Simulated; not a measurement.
# N8Nb2Pr2, r2SCAN: a self-consistent calculation at fixed positions

Program: an electronic-structure code (development build), plane waves with its own PAW datasets. The cell is disordered. It was generated, and needn't be a real material.

## Input

Lengths are in Å, energies in eV and positions fractional. Keys for the starting density, mixing and convergence are left out.

```yaml
crystal:
  lattice:
    - [5.234389, 0.621573, -0.633029]
    - [-0.260731, 6.136519, -0.727416]
    - [-1.673055, -0.284839, 5.94363]
  atoms:
    - { symbol: "N", position: [0.23689, 0.830844, 0.208018] }
    - { symbol: "N", position: [0.116864, 0.187043, 0.305957] }
    - { symbol: "N", position: [0.37338, 0.077726, 0.851709] }
    - { symbol: "N", position: [0.321432, 0.085679, 0.129631] }
    - { symbol: "N", position: [0.318841, 0.823028, 0.94525] }
    - { symbol: "N", position: [0.800648, 0.281449, 0.573967] }
    - { symbol: "N", position: [0.96016, 0.462464, 0.280594] }
    - { symbol: "N", position: [0.561325, 0.499117, 0.169379] }
    - { symbol: Nb, position: [0.84232, 0.050753, 0.873642] }
    - { symbol: Nb, position: [0.072089, 0.497909, 0.940724] }
    - { symbol: Pr, position: [0.804874, 0.883339, 0.336468] }
    - { symbol: Pr, position: [0.445285, 0.613068, 0.587611] }
kpoints:
  mp_grid: { grid: [4, 3, 3], shift: [0.0, 0.0, 0.5] }
magnetization:
  spin_polarized: false
scf:
  occupations: { method: fermi_dirac }
  lower_state_search: standard
hamiltonian:
  pseudopotentials: { kind: paw }
  xc: r2scan
basis:
  ecutwfc: 500
```

## Result

- Free energy: -26085.1987 eV per cell, -2173.7666 eV per atom (its zero depends on the PAW datasets)
- Energy extrapolated to zero smearing: -26084.8516 eV per cell
- Valence electrons: 92
- k-points at the start of the run: 19
- Spin: not polarised

Electrons near each atom are the smooth valence density's integral over a sphere (radii in Å: N 1.02, Nb 1.40, Pr 1.40). The spheres may overlap, only waves up to 11 Å⁻¹ are summed, and the values aren't ionic charges.

| Atom | Electrons |
|---|---|
| N 1 | 4.62 |
| N 2 | 4.46 |
| N 3 | 4.49 |
| N 4 | 4.57 |
| N 5 | 4.61 |
| N 6 | 4.51 |
| N 7 | 4.50 |
| N 8 | 4.43 |
| Nb 9 | 10.98 |
| Nb 10 | 10.92 |
| Pr 11 | 10.33 |
| Pr 12 | 10.31 |

Long-wave Fourier components of the smooth valence density, as its integral over the cell times exp(-iG·r), in electrons:

| h k l | d, Å | Re | Im |
|---|---|---|---|
| 0 1 0 | 6.114 | 3.23 | 3.67 |
| 0 0 1 | 5.656 | 10.3 | -4.95 |
| 1 0 0 | 4.893 | 7.03 | -1.42 |
| 1 0 -1 | 4.683 | 8.38 | -6.38 |
| 0 1 -1 | 4.433 | 1.76 | -1.69 |
| 1 1 -1 | 3.987 | -4.17 | -4.55 |
| 0 1 1 | 3.918 | 8.38 | -2.44 |
| 1 1 0 | 3.886 | 4.55 | -3.81 |
| 1 -1 0 | 3.757 | -3.57 | 12.3 |
| 1 -1 -1 | 3.497 | -2.18 | 3.02 |
| 1 0 1 | 3.155 | 3.00 | -12.3 |
| 0 2 0 | 3.057 | 13.9 | -3.79 |
| 1 0 -2 | 2.989 | 3.41 | -18.6 |
| 1 1 -2 | 2.861 | 13.7 | 13.7 |

This state isn't known to be the ground state.
